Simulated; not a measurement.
# La3Pb7, r2SCAN: a self-consistent calculation at fixed positions

Program: an electronic-structure code (development build), plane waves with its own PAW datasets. The cell is a known structure type with other elements put in, at an estimated volume. It was generated, and needn't be a real material.

## Input

Lengths are in Å, energies in eV and positions fractional. Keys for the starting density, mixing and convergence are left out.

```yaml
crystal:
  lattice:
    - [4.761319, 0.0, 0.0]
    - [2.380659, -13.577846, 0.0]
    - [0.0, 0.0, -4.8536]
  atoms:
    - { symbol: La, position: [0.0, 0.0, 0.0] }
    - { symbol: La, position: [0.1833, 0.6334, 0.0] }
    - { symbol: La, position: [0.8167, 0.3666, 0.0] }
    - { symbol: Pb, position: [0.5, 0.0, 0.5] }
    - { symbol: Pb, position: [0.4047, 0.1906, 0.0] }
    - { symbol: Pb, position: [0.5953, 0.8094, 0.0] }
    - { symbol: Pb, position: [0.0969, 0.8062, 0.5] }
    - { symbol: Pb, position: [0.9031, 0.1938, 0.5] }
    - { symbol: Pb, position: [0.2869, 0.4262, 0.5] }
    - { symbol: Pb, position: [0.7131, 0.5738, 0.5] }
kpoints:
  mp_grid: { grid: [4, 2, 4], shift: [0.0, 0.5, 0.5] }
magnetization:
  spin_polarized: false
scf:
  occupations: { method: cold, width: 0.0829 }
  lower_state_search: "off"
hamiltonian:
  pseudopotentials: { kind: paw }
  xc: r2scan
basis:
  ecutwfc: 500
```

## Result

- Free energy: -102246.2463 eV per cell, -10224.6246 eV per atom (its zero depends on the PAW datasets)
- Energy extrapolated to zero smearing: -102246.2469 eV per cell
- Valence electrons: 131
- k-points at the start of the run: 8
- Spin: not polarised

Electrons near each atom are the smooth valence density's integral over a sphere (radii in Å: La 1.40, Pb 1.40). The spheres may overlap, only waves up to 11 Å⁻¹ are summed, and the values aren't ionic charges.

| Atom | Electrons |
|---|---|
| La 1 | 8.18 |
| La 2 | 8.16 |
| La 3 | 8.16 |
| Pb 4 | 12.06 |
| Pb 5 | 12.07 |
| Pb 6 | 12.07 |
| Pb 7 | 12.06 |
| Pb 8 | 12.06 |
| Pb 9 | 12.10 |
| Pb 10 | 12.10 |

Long-wave Fourier components of the smooth valence density, as its integral over the cell times exp(-iG·r), in electrons:

| h k l | d, Å | Re | Im |
|---|---|---|---|
| 0 1 0 | 13.578 | 5.02 | 0.00 |
| 0 2 0 | 6.789 | -2.76 | 0.00 |
| 0 0 1 | 4.854 | -11.0 | 0.00 |
| 1 0 0 | 4.690 | -3.07 | 0.00 |
| 1 1 0 | 4.690 | -3.09 | 0.00 |
| 0 1 1 | 4.570 | 6.42 | 0.00 |
| 0 1 -1 | 4.570 | 6.42 | 0.00 |
| 0 3 0 | 4.526 | -12.5 | 0.00 |
| 1 2 0 | 4.214 | -3.28 | 0.00 |
| 1 -1 0 | 4.214 | -3.28 | 0.00 |
| 0 2 1 | 3.948 | -15.9 | 0.00 |
| 0 2 -1 | 3.948 | -15.9 | 0.00 |
| 1 3 0 | 3.580 | -11.4 | 0.00 |
| 1 -2 0 | 3.580 | -11.4 | 0.00 |

This state isn't known to be the ground state.
